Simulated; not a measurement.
# K2Au2S2, PBE: a self-consistent calculation at fixed positions

Program: an electronic-structure code (development build), plane waves with its own PAW datasets. The cell matches entry 1510204 of the Crystallography Open Database, at 1.045 times its volume per atom.

## Input

Lengths are in Å, energies in eV and positions fractional. Keys for the starting density, mixing and convergence are left out.

```yaml
crystal:
  lattice:
    - [3.198675, 3.983121, 0.0]
    - [3.198675, -3.983121, 0.0]
    - [0.0, 0.0, -6.616548]
  atoms:
    - { symbol: K, position: [0.373, 0.627, 0.75] }
    - { symbol: K, position: [0.627, 0.373, 0.25] }
    - { symbol: Au, position: [0.0, 0.0, 0.0] }
    - { symbol: Au, position: [0.0, 0.0, 0.5] }
    - { symbol: S, position: [0.792, 0.208, 0.75] }
    - { symbol: S, position: [0.208, 0.792, 0.25] }
kpoints:
  mp_grid: { grid: [4, 4, 3], shift: [0.5, 0.5, 0.0] }
magnetization:
  spin_polarized: false
scf:
  occupations: { method: fermi_dirac }
  lower_state_search: "off"
hamiltonian:
  pseudopotentials: { kind: paw }
  xc: pbe
basis:
  ecutwfc: 420
```

## Result

- Free energy: -31182.9839 eV per cell, -5197.1640 eV per atom (its zero depends on the PAW datasets)
- Energy extrapolated to zero smearing: -31182.9839 eV per cell
- Valence electrons: 68
- k-points at the start of the run: 12
- Spin: not polarised

Electrons near each atom are the smooth valence density's integral over a sphere (radii in Å: K 1.40, Au 1.40, S 1.32). The spheres may overlap, only waves up to 11 Å⁻¹ are summed, and the values aren't ionic charges.

| Atom | Electrons |
|---|---|
| K 1 | 7.83 |
| K 2 | 7.83 |
| Au 3 | 17.92 |
| Au 4 | 17.92 |
| S 5 | 5.42 |
| S 6 | 5.42 |

Long-wave Fourier components of the smooth valence density, as its integral over the cell times exp(-iG·r), in electrons:

| h k l | d, Å | Re | Im |
|---|---|---|---|
| 0 1 0 | 4.988 | 24.3 | 0.00 |
| 1 0 0 | 4.988 | 24.3 | 0.00 |
| 1 -1 0 | 3.983 | 21.5 | 0.00 |
| 0 1 1 | 3.983 | -1.52 | 0.00 |
| 0 1 -1 | 3.983 | 1.52 | 0.00 |
| 1 0 1 | 3.983 | 1.52 | 0.00 |
| 1 0 -1 | 3.983 | -1.52 | 0.00 |
| 1 -1 1 | 3.413 | -14.3 | 0.00 |
| 1 -1 -1 | 3.413 | 14.3 | 0.00 |
| 0 0 2 | 3.308 | 8.10 | 0.00 |
| 1 1 0 | 3.199 | 40.8 | 0.00 |
| 0 1 2 | 2.757 | 27.1 | 0.00 |
| 0 1 -2 | 2.757 | 27.1 | 0.00 |
| 1 0 2 | 2.757 | 27.1 | 0.00 |

This state isn't known to be the ground state.
